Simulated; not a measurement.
# Mn2V4O7, PBE: a self-consistent calculation at fixed positions

Program: an electronic-structure code (development build), plane waves with its own PAW datasets. The cell is a crystal's, with a point defect. It was generated, and needn't be a real material.

## Input

Lengths are in Å, energies in eV and positions fractional. Keys for the starting density, mixing and convergence are left out.

```yaml
crystal:
  lattice:
    - [0.133722, 4.192178, 4.403601]
    - [4.328218, -0.094373, 4.631696]
    - [4.212824, 4.304879, 0.021021]
  atoms:
    - { symbol: Mn, position: [0.004109, 0.002987, 0.995584] }
    - { symbol: Mn, position: [0.243996, 0.260991, 0.249133] }
    - { symbol: V, position: [0.645003, 0.628073, 0.607497] }
    - { symbol: V, position: [0.132288, 0.638676, 0.602957] }
    - { symbol: V, position: [0.630498, 0.616234, 0.130402] }
    - { symbol: V, position: [0.619282, 0.124872, 0.635475] }
    - { symbol: O, position: [0.389818, 0.39214, 0.379908] }
    - { symbol: O, position: [0.403657, 0.863255, 0.864456] }
    - { symbol: O, position: [0.866476, 0.415217, 0.853605] }
    - { symbol: O, position: [0.841041, 0.387917, 0.385442] }
    - { symbol: O, position: [0.873412, 0.863615, 0.865949] }
    - { symbol: O, position: [0.391446, 0.83606, 0.387214] }
    - { symbol: O, position: [0.8647, 0.864458, 0.409679] }
kpoints:
  mp_grid: { grid: [4, 4, 4], shift: [0.5, 0.0, 0.0] }
magnetization:
  spin_polarized: false
scf:
  occupations: { method: fermi_dirac }
  lower_state_search: "off"
hamiltonian:
  pseudopotentials: { kind: paw }
  xc: pbe
basis:
  ecutwfc: 420
```

## Result

- Free energy: -23418.7595 eV per cell, -1801.4430 eV per atom (its zero depends on the PAW datasets)
- Energy extrapolated to zero smearing: -23418.3475 eV per cell
- Valence electrons: 124
- k-points at the start of the run: 32
- Spin: not polarised

Electrons near each atom are the smooth valence density's integral over a sphere (radii in Å: Mn 1.40, V 1.40, O 0.95). The spheres may overlap, only waves up to 11 Å⁻¹ are summed, and the values aren't ionic charges.

| Atom | Electrons |
|---|---|
| Mn 1 | 14.51 |
| Mn 2 | 14.28 |
| V 3 | 12.55 |
| V 4 | 12.53 |
| V 5 | 12.55 |
| V 6 | 12.17 |
| O 7 | 5.68 |
| O 8 | 5.67 |
| O 9 | 5.66 |
| O 10 | 5.71 |
| O 11 | 5.65 |
| O 12 | 5.67 |
| O 13 | 5.68 |

Long-wave Fourier components of the smooth valence density, as its integral over the cell times exp(-iG·r), in electrons:

| h k l | d, Å | Re | Im |
|---|---|---|---|
| 0 1 0 | 5.161 | -2.47 | 9.76 |
| 1 1 1 | 5.023 | -0.96 | -8.87 |
| 0 0 1 | 4.986 | -9.94 | -0.28 |
| 1 0 0 | 4.821 | -0.13 | 8.86 |
| 1 1 0 | 4.498 | -0.53 | -5.28 |
| 1 0 1 | 4.292 | -1.05 | 4.51 |
| 0 1 1 | 4.199 | 1.48 | 5.95 |
| 0 1 -1 | 3.181 | 26.3 | -6.98 |
| 1 2 1 | 3.161 | 17.5 | -0.39 |
| 2 1 1 | 3.034 | 17.2 | 1.19 |
| 1 1 2 | 3.011 | 25.4 | 2.10 |
| 1 -1 0 | 2.992 | 17.0 | -1.42 |
| 1 0 -1 | 2.985 | 25.3 | -2.12 |
| 1 2 0 | 2.764 | 18.3 | 24.3 |

This state isn't known to be the ground state.
